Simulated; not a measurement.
# Os2B4, PBE: a self-consistent calculation at fixed positions

Program: an electronic-structure code (development build), plane waves with its own PAW datasets. The cell matches entry 1510803 of the Crystallography Open Database, at 1.035 times its volume per atom.

## Input

Lengths are in Å, energies in eV and positions fractional. Keys for the starting density, mixing and convergence are left out.

```yaml
crystal:
  lattice:
    - [4.738409, 0.0, 0.0]
    - [0.0, 2.905361, 0.0]
    - [0.0, 0.0, 4.143578]
  atoms:
    - { symbol: Os, position: [0.25, 0.25, 0.1535] }
    - { symbol: Os, position: [0.75, 0.75, 0.8465] }
    - { symbol: B, position: [0.058, 0.25, 0.632] }
    - { symbol: B, position: [0.442, 0.25, 0.632] }
    - { symbol: B, position: [0.558, 0.75, 0.368] }
    - { symbol: B, position: [0.942, 0.75, 0.368] }
kpoints:
  mp_grid: { grid: [4, 6, 4], shift: [0.5, 0.5, 0.0] }
magnetization:
  spin_polarized: false
scf:
  occupations: { method: fermi_dirac }
  lower_state_search: "off"
hamiltonian:
  pseudopotentials: { kind: paw }
  xc: pbe
basis:
  ecutwfc: 420
```

## Result

- Free energy: -23393.9238 eV per cell, -3898.9873 eV per atom (its zero depends on the PAW datasets)
- Energy extrapolated to zero smearing: -23393.8956 eV per cell
- Valence electrons: 44
- k-points at the start of the run: 18
- Spin: not polarised

Electrons near each atom are the smooth valence density's integral over a sphere (radii in Å: Os 1.40, B 1.15). The spheres may overlap, only waves up to 11 Å⁻¹ are summed, and the values aren't ionic charges.

| Atom | Electrons |
|---|---|
| Os 1 | 15.26 |
| Os 2 | 15.26 |
| B 3 | 3.31 |
| B 4 | 3.31 |
| B 5 | 3.31 |
| B 6 | 3.31 |

Long-wave Fourier components of the smooth valence density, as its integral over the cell times exp(-iG·r), in electrons:

| h k l | d, Å | Re | Im |
|---|---|---|---|
| 0 0 1 | 4.144 | 7.92 | 0.00 |
| 1 0 1 | 3.119 | -14.0 | 0.00 |
| 1 0 -1 | 3.119 | 14.0 | 0.00 |
| 1 1 0 | 2.477 | -15.8 | 0.00 |
| 1 -1 0 | 2.477 | 15.8 | 0.00 |
| 0 1 1 | 2.379 | -8.66 | 0.00 |
| 0 1 -1 | 2.379 | 8.66 | 0.00 |
| 2 0 0 | 2.369 | -10.9 | 0.00 |
| 1 1 1 | 2.126 | -5.75 | 0.00 |
| 1 1 -1 | 2.126 | -5.75 | 0.00 |
| 1 -1 1 | 2.126 | 5.75 | 0.00 |
| 1 -1 -1 | 2.126 | 5.75 | 0.00 |
| 0 0 2 | 2.072 | -4.26 | 0.00 |
| 2 0 1 | 2.057 | -7.16 | 0.00 |

This state isn't known to be the ground state.
